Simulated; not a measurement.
# Ga2B2O6, r2SCAN: a self-consistent calculation at fixed positions

Program: an electronic-structure code (development build), plane waves with its own PAW datasets. The cell is strained, with displaced atoms. It was generated, and needn't be a real material. It carries a charge of -2 e.

## Input

Lengths are in Å, energies in eV and positions fractional. Keys for the starting density, mixing and convergence are left out.

```yaml
crystal:
  lattice:
    - [2.385008, 3.936521, -0.050709]
    - [-2.279643, 3.875688, -0.019911]
    - [-0.066996, -2.646267, 4.957863]
  atoms:
    - { symbol: Ga, position: [0.99663, 0.004368, 0.003044] }
    - { symbol: Ga, position: [0.497941, 0.512551, 0.497747] }
    - { symbol: B, position: [0.266107, 0.248427, 0.75125] }
    - { symbol: B, position: [0.746846, 0.757991, 0.249437] }
    - { symbol: O, position: [0.555611, 0.253163, 0.749657] }
    - { symbol: O, position: [0.944559, 0.555321, 0.757893] }
    - { symbol: O, position: [0.241054, 0.947439, 0.740173] }
    - { symbol: O, position: [0.458668, 0.743054, 0.247951] }
    - { symbol: O, position: [0.05187, 0.448201, 0.255743] }
    - { symbol: O, position: [0.74385, 0.058094, 0.251082] }
kpoints:
  mp_grid: { grid: [5, 5, 4], shift: [0.0, 0.0, 0.5] }
magnetization:
  spin_polarized: false
scf:
  occupations: { method: gaussian, width: 0.023 }
  lower_state_search: "off"
hamiltonian:
  pseudopotentials: { kind: paw }
  xc: r2scan
total_charge: -2
basis:
  ecutwfc: 500
```

## Result

- Free energy: -11287.0745 eV per cell, -1128.7075 eV per atom (its zero depends on the PAW datasets)
- Energy extrapolated to zero smearing: -11287.0742 eV per cell
- Valence electrons: 70
- k-points at the start of the run: 50
- Spin: not polarised

Electrons near each atom are the smooth valence density's integral over a sphere (radii in Å: Ga 1.40, B 1.15, O 0.95). The spheres may overlap, only waves up to 11 Å⁻¹ are summed, and the values aren't ionic charges.

| Atom | Electrons |
|---|---|
| Ga 1 | 12.87 |
| Ga 2 | 12.92 |
| B 3 | 5.24 |
| B 4 | 5.53 |
| O 5 | 6.04 |
| O 6 | 5.95 |
| O 7 | 6.00 |
| O 8 | 6.05 |
| O 9 | 5.98 |
| O 10 | 6.05 |

Long-wave Fourier components of the smooth valence density, as the integral over the cell of the density times exp(-iG·r), in electrons:

| h k l | d, Å | Re | Im |
|---|---|---|---|
| 0 0 1 | 4.933 | -0.19 | -0.37 |
| 1 0 0 | 3.887 | -0.16 | 0.63 |
| 0 1 0 | 3.826 | -0.21 | 0.46 |
| 1 1 -1 | 3.792 | 0.02 | 0.51 |
| 1 0 -1 | 3.584 | 13.0 | 0.31 |
| 0 1 -1 | 3.487 | 12.9 | -1.00 |
| 1 1 0 | 3.429 | 13.3 | -0.55 |
| 1 1 -2 | 2.709 | 22.4 | 0.25 |
| 0 1 1 | 2.706 | 21.6 | -0.71 |
| 1 0 1 | 2.705 | 22.2 | 0.95 |
| 0 0 2 | 2.467 | -8.86 | 0.04 |
| 1 0 -2 | 2.413 | 0.74 | -0.57 |
| 0 1 -2 | 2.368 | 0.02 | 1.98 |
| 1 1 1 | 2.339 | -0.22 | 0.80 |

This state isn't known to be the ground state.
